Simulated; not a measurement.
# KTmS2, LDA +U with spin-orbit coupling: a self-consistent calculation at fixed positions

Program: an electronic-structure code (development build), plane waves with its own PAW datasets. The cell matches entry 2020015 of the Crystallography Open Database, at 1.041 times its volume per atom.

## Input

Lengths are in Å, energies in eV and positions fractional. Keys for the starting density, mixing and convergence are left out.

```yaml
crystal:
  lattice:
    - [2.014677, 3.489519, 0.0]
    - [-2.014677, 3.489519, 0.0]
    - [0.0, -2.326346, 7.37784]
  atoms:
    - { symbol: K, position: [0.0, 0.0, 0.0] }
    - { symbol: Tm, position: [0.5, 0.5, 0.5], spin: 2, spin_axis: [0.4823, 0.72218, 0.49583] }
    - { symbol: S, position: [0.23376, 0.23376, 0.70128] }
    - { symbol: S, position: [0.76624, 0.76624, 0.29872] }
kpoints:
  mp_grid: { grid: [5, 5, 3], shift: [0.5, 0.5, 0.0] }
magnetization:
  noncollinear: true
  spin_orbit: true
scf:
  occupations: { method: fermi_dirac, width: 0.0368 }
hamiltonian:
  pseudopotentials: { kind: paw_fr }
  xc: lda
  hubbard:
    projectors: all-electron-ortho-atomic
    sites: [{ species: Tm, l: f, u: 6.98, j: 0.81 }]
basis:
  ecutwfc: 420
```

## Result

- Free energy: -15939.3072 eV per cell, -3984.8268 eV per atom (its zero depends on the PAW datasets)
- Energy extrapolated to zero smearing: -15939.3072 eV per cell
- Valence electrons: 44
- k-points at the start of the run: 38
- Spin: spinor wavefunctions
- Total spin moment of the cell: about (0.0, 0.0, 0.0) μB

Electrons near each atom are the smooth valence density's integral over a sphere (radii in Å: K 1.40, Tm 1.40, S 1.32). The spheres may overlap, only waves up to 11 Å⁻¹ are summed, and the values aren't ionic charges. The spin moments are the program's own, under a smooth weight round each atom that overlaps its neighbours', so an atom can show some of a neighbour's spin and they needn't add up to the total.

| Atom | Electrons | Spin moment (x, y, z), μB |
|---|---|---|
| K 1 | 7.87 | 0.00, 0.00, 0.00 |
| Tm 2 | 20.62 | 0.00, 0.00, -0.04 |
| S 3 | 5.33 | 0.00, 0.00, 0.00 |
| S 4 | 5.33 | 0.00, 0.00, 0.00 |

Eigenvalues of the Hubbard occupation matrices (spin and orbital together):

- Tm 2 4f: 0.01 0.02 1.00 1.00 1.00 1.00 1.00 1.00 1.00 1.00 1.00 1.00 1.00 1.00

Long-wave Fourier components of the smooth valence density, as its integral over the cell times exp(-iG·r), in electrons:

| h k l | d, Å | Re | Im |
|---|---|---|---|
| 0 0 1 | 7.378 | -16.4 | 0.00 |
| 0 0 2 | 3.689 | 17.3 | 0.00 |
| 0 1 0 | 3.447 | -10.3 | 0.00 |
| 1 0 0 | 3.447 | -10.3 | 0.00 |
| 1 1 -1 | 3.447 | -10.3 | 0.00 |
| 0 1 -1 | 3.328 | 15.8 | 0.00 |
| 1 0 -1 | 3.328 | 15.8 | 0.00 |
| 1 1 0 | 3.328 | 15.8 | 0.00 |
| 0 1 1 | 2.952 | 25.1 | 0.00 |
| 1 0 1 | 2.952 | 25.1 | 0.00 |
| 1 1 -2 | 2.952 | 25.1 | 0.00 |
| 0 1 -2 | 2.740 | -7.89 | 0.00 |
| 1 0 -2 | 2.740 | -7.89 | 0.00 |
| 1 1 1 | 2.740 | -7.89 | 0.00 |

This state isn't known to be the ground state. An open f shell has many self-consistent states, and a run often ends in a higher one.
